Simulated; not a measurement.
# Y4Rh4, a composed functional: a self-consistent calculation at fixed positions

Program: an electronic-structure code (development build), plane waves with its own PAW datasets. The cell is strained, with displaced atoms. It was generated, and needn't be a real material.

## Input

Lengths are in Å, energies in eV and positions fractional. Keys for the starting density, mixing and convergence are left out.

```yaml
crystal:
  lattice:
    - [6.730356, 3.338059, -0.03749]
    - [-0.002991, 6.682101, -0.034129]
    - [-0.010213, -0.017064, 3.361049]
  atoms:
    - { symbol: "Y", position: [0.250137, 0.132682, 0.495807] }
    - { symbol: "Y", position: [0.244294, 0.620241, 0.517326] }
    - { symbol: "Y", position: [0.751105, 0.373029, 0.543768] }
    - { symbol: "Y", position: [0.749124, 0.870095, 0.512179] }
    - { symbol: Rh, position: [0.005643, 0.996054, 0.988905] }
    - { symbol: Rh, position: [0.011547, 0.490369, 0.975249] }
    - { symbol: Rh, position: [0.496931, 0.258529, 0.009227] }
    - { symbol: Rh, position: [0.493087, 0.751821, 0.994809] }
kpoints:
  mp_grid: { grid: [3, 3, 5], shift: [0.5, 0.5, 0.0] }
magnetization:
  spin_polarized: false
scf:
  occupations: { method: fermi_dirac }
  lower_state_search: "off"
hamiltonian:
  pseudopotentials: { kind: paw }
  xc: { exchange: { slater: 0.83, b88: 0.17 }, correlation: vwn5 }
basis:
  ecutwfc: 420
```

## Result

- Free energy: -40346.8100 eV per cell, -5043.3512 eV per atom (its zero depends on the PAW datasets)
- Energy extrapolated to zero smearing: -40346.7742 eV per cell
- Valence electrons: 112
- k-points at the start of the run: 23
- Spin: not polarised

Electrons near each atom are the smooth valence density's integral over a sphere (radii in Å: Y 1.40, Rh 1.40). The spheres may overlap, only waves up to 11 Å⁻¹ are summed, and the values aren't ionic charges.

| Atom | Electrons |
|---|---|
| Y 1 | 9.13 |
| Y 2 | 9.15 |
| Y 3 | 9.09 |
| Y 4 | 9.06 |
| Rh 5 | 16.31 |
| Rh 6 | 16.38 |
| Rh 7 | 16.34 |
| Rh 8 | 16.30 |

Long-wave Fourier components of the smooth valence density, as its integral over the cell times exp(-iG·r), in electrons:

| h k l | d, Å | Re | Im |
|---|---|---|---|
| 1 0 0 | 6.732 | 0.30 | -2.65 |
| 0 1 0 | 5.987 | -1.22 | -0.89 |
| 1 1 0 | 5.983 | 0.10 | 0.53 |
| 1 -1 0 | 3.727 | 0.53 | 1.11 |
| 2 1 0 | 3.724 | -0.19 | 0.99 |
| 2 0 0 | 3.366 | 23.0 | -1.47 |
| 0 0 1 | 3.361 | 23.2 | 4.97 |
| 1 2 0 | 3.341 | 23.1 | -0.55 |
| 1 0 -1 | 3.014 | 0.91 | -4.37 |
| 1 0 1 | 3.000 | -1.59 | 1.12 |
| 0 2 0 | 2.994 | -0.67 | 3.22 |
| 2 2 0 | 2.991 | 0.31 | -0.45 |
| 1 1 -1 | 2.945 | 0.30 | -0.65 |
| 0 1 -1 | 2.939 | 0.53 | 1.84 |

This state isn't known to be the ground state.
